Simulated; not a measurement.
# Te2Dy6Fe, revPBE: a self-consistent calculation at fixed positions

Program: an electronic-structure code (development build), plane waves with its own PAW datasets. The cell is strained, with displaced atoms. It was generated, and needn't be a real material.

## Input

Lengths are in Å, energies in eV and positions fractional. Keys for the starting density, mixing and convergence are left out.

```yaml
crystal:
  lattice:
    - [7.918828, -0.090934, -0.048197]
    - [-4.038165, 7.164126, 0.051739]
    - [-0.023471, 0.015543, 3.992296]
  atoms:
    - { symbol: Te, position: [0.3245, 0.665798, 0.977534] }
    - { symbol: Te, position: [0.674383, 0.333035, 0.001634] }
    - { symbol: Dy, position: [0.577092, 0.989855, 0.492457] }
    - { symbol: Dy, position: [0.413333, 0.403543, 0.495345] }
    - { symbol: Dy, position: [0.992977, 0.588191, 0.4951] }
    - { symbol: Fe, position: [0.007474, 0.996494, 0.48618] }
    - { symbol: Dy, position: [0.252376, 0.994176, 0.028402] }
    - { symbol: Dy, position: [0.757774, 0.734853, 0.960738] }
    - { symbol: Dy, position: [0.019004, 0.234702, 0.974139] }
kpoints:
  mp_grid: { grid: [3, 3, 5], shift: [0.0, 0.5, 0.0] }
magnetization:
  spin_polarized: false
scf:
  occupations: { method: fermi_dirac, width: 0.1387 }
  lower_state_search: "off"
hamiltonian:
  pseudopotentials: { kind: paw }
  xc: revpbe
basis:
  ecutwfc: 420
```

## Result

- Free energy: -82122.2371 eV per cell, -9124.6930 eV per atom (its zero depends on the PAW datasets)
- Energy extrapolated to zero smearing: -82118.9811 eV per cell
- Valence electrons: 168
- k-points at the start of the run: 23
- Spin: not polarised

Electrons near each atom are the smooth valence density's integral over a sphere (radii in Å: Te 1.40, Dy 1.40, Fe 1.40). The spheres may overlap, only waves up to 11 Å⁻¹ are summed, and the values aren't ionic charges.

| Atom | Electrons |
|---|---|
| Te 1 | 14.33 |
| Te 2 | 14.34 |
| Dy 3 | 17.96 |
| Dy 4 | 17.97 |
| Dy 5 | 17.99 |
| Fe 6 | 15.62 |
| Dy 7 | 18.08 |
| Dy 8 | 18.02 |
| Dy 9 | 18.02 |

Long-wave Fourier components of the smooth valence density, as the integral over the cell of the density times exp(-iG·r), in electrons:

| h k l | d, Å | Re | Im |
|---|---|---|---|
| 0 1 0 | 7.117 | 6.64 | 1.32 |
| 1 -1 0 | 6.986 | 8.03 | -5.92 |
| 1 0 0 | 6.854 | 7.25 | -3.08 |
| 1 -2 0 | 4.111 | -0.93 | 5.54 |
| 1 1 0 | 4.030 | 0.54 | -3.78 |
| 0 0 1 | 3.992 | 8.97 | 2.18 |
| 2 -1 0 | 3.958 | 11.3 | -0.36 |
| 0 2 0 | 3.559 | 13.5 | -1.49 |
| 0 1 1 | 3.493 | -2.17 | -4.76 |
| 2 -2 0 | 3.493 | 15.8 | 0.44 |
| 1 -1 -1 | 3.487 | 6.85 | -2.65 |
| 0 1 -1 | 3.470 | 2.60 | 3.90 |
| 1 0 -1 | 3.459 | 6.56 | -2.34 |
| 1 -1 1 | 3.445 | -4.17 | 2.67 |

This state isn't known to be the ground state. Spin polarisation was switched off, and a magnetic state may lie much lower.
